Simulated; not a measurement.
# Pt2DySi2Sc3SnB, PBEsol: a self-consistent calculation at fixed positions

Program: an electronic-structure code (development build), plane waves with its own PAW datasets. The cell is a stack of two films. It was generated, and needn't be a real material.

## Input

Lengths are in Å, energies in eV and positions fractional. Keys for the starting density, mixing and convergence are left out.

```yaml
crystal:
  lattice:
    - [4.128939, -0.083336, -0.01311]
    - [0.083336, -4.253908, -0.108927]
    - [-0.029931, 0.248684, 10.422595]
  atoms:
    - { symbol: Pt, position: [0.73068, 0.17199, 0.379526] }
    - { symbol: Pt, position: [0.206222, 0.705912, 0.398663] }
    - { symbol: Dy, position: [0.26562, 0.158086, 0.180719] }
    - { symbol: Si, position: [0.752396, 0.630441, 0.287011] }
    - { symbol: Si, position: [0.737127, 0.685897, 0.050046] }
    - { symbol: Sc, position: [0.038924, 0.746898, 0.82205] }
    - { symbol: Sc, position: [0.580236, 0.268473, 0.820291] }
    - { symbol: Sc, position: [0.034415, 0.257358, 0.583947] }
    - { symbol: Sn, position: [0.547332, 0.772346, 0.576671] }
    - { symbol: B, position: [0.051257, 0.246031, 0.831217] }
kpoints:
  mp_grid: { grid: [4, 4, 2], shift: [0.0, 0.5, 0.5] }
magnetization:
  spin_polarized: false
scf:
  occupations: { method: fermi_dirac }
  lower_state_search: "off"
hamiltonian:
  pseudopotentials: { kind: paw }
  xc: pbesol
basis:
  ecutwfc: 420
```

## Result

- Free energy: -48942.0768 eV per cell, -4894.2077 eV per atom (its zero depends on the PAW datasets)
- Energy extrapolated to zero smearing: -48941.6009 eV per cell
- Valence electrons: 114
- k-points at the start of the run: 16
- Spin: not polarised

Electrons near each atom are the smooth valence density's integral over a sphere (radii in Å: Pt 1.40, Dy 1.40, Si 1.40, Sc 1.40, Sn 1.40, B 1.15). The spheres may overlap, only waves up to 11 Å⁻¹ are summed, and the values aren't ionic charges.

| Atom | Electrons |
|---|---|
| Pt 1 | 17.36 |
| Pt 2 | 17.44 |
| Dy 3 | 17.91 |
| Si 4 | 4.22 |
| Si 5 | 3.12 |
| Sc 6 | 9.99 |
| Sc 7 | 10.08 |
| Sc 8 | 9.78 |
| Sn 9 | 12.68 |
| B 10 | 3.13 |

Long-wave Fourier components of the smooth valence density, as its integral over the cell times exp(-iG·r), in electrons:

| h k l | d, Å | Re | Im |
|---|---|---|---|
| 0 0 1 | 10.413 | -26.0 | -11.3 |
| 0 0 2 | 5.206 | -7.26 | 15.1 |
| 0 1 0 | 4.248 | 8.91 | -8.29 |
| 1 0 0 | 4.127 | 1.30 | -8.09 |
| 0 1 -1 | 4.003 | 8.77 | -0.19 |
| 0 1 1 | 3.867 | -8.64 | -16.9 |
| 1 0 -1 | 3.842 | 12.0 | -6.82 |
| 1 0 1 | 3.830 | -10.4 | -2.75 |
| 0 0 3 | 3.471 | -16.3 | -4.41 |
| 0 1 -2 | 3.374 | 2.23 | 17.9 |
| 1 0 -2 | 3.241 | 9.57 | -0.12 |
| 1 0 2 | 3.227 | -11.7 | 11.6 |
| 0 1 2 | 3.215 | -9.88 | 7.94 |
| 1 1 0 | 3.020 | 4.87 | 1.28 |

This state isn't known to be the ground state.
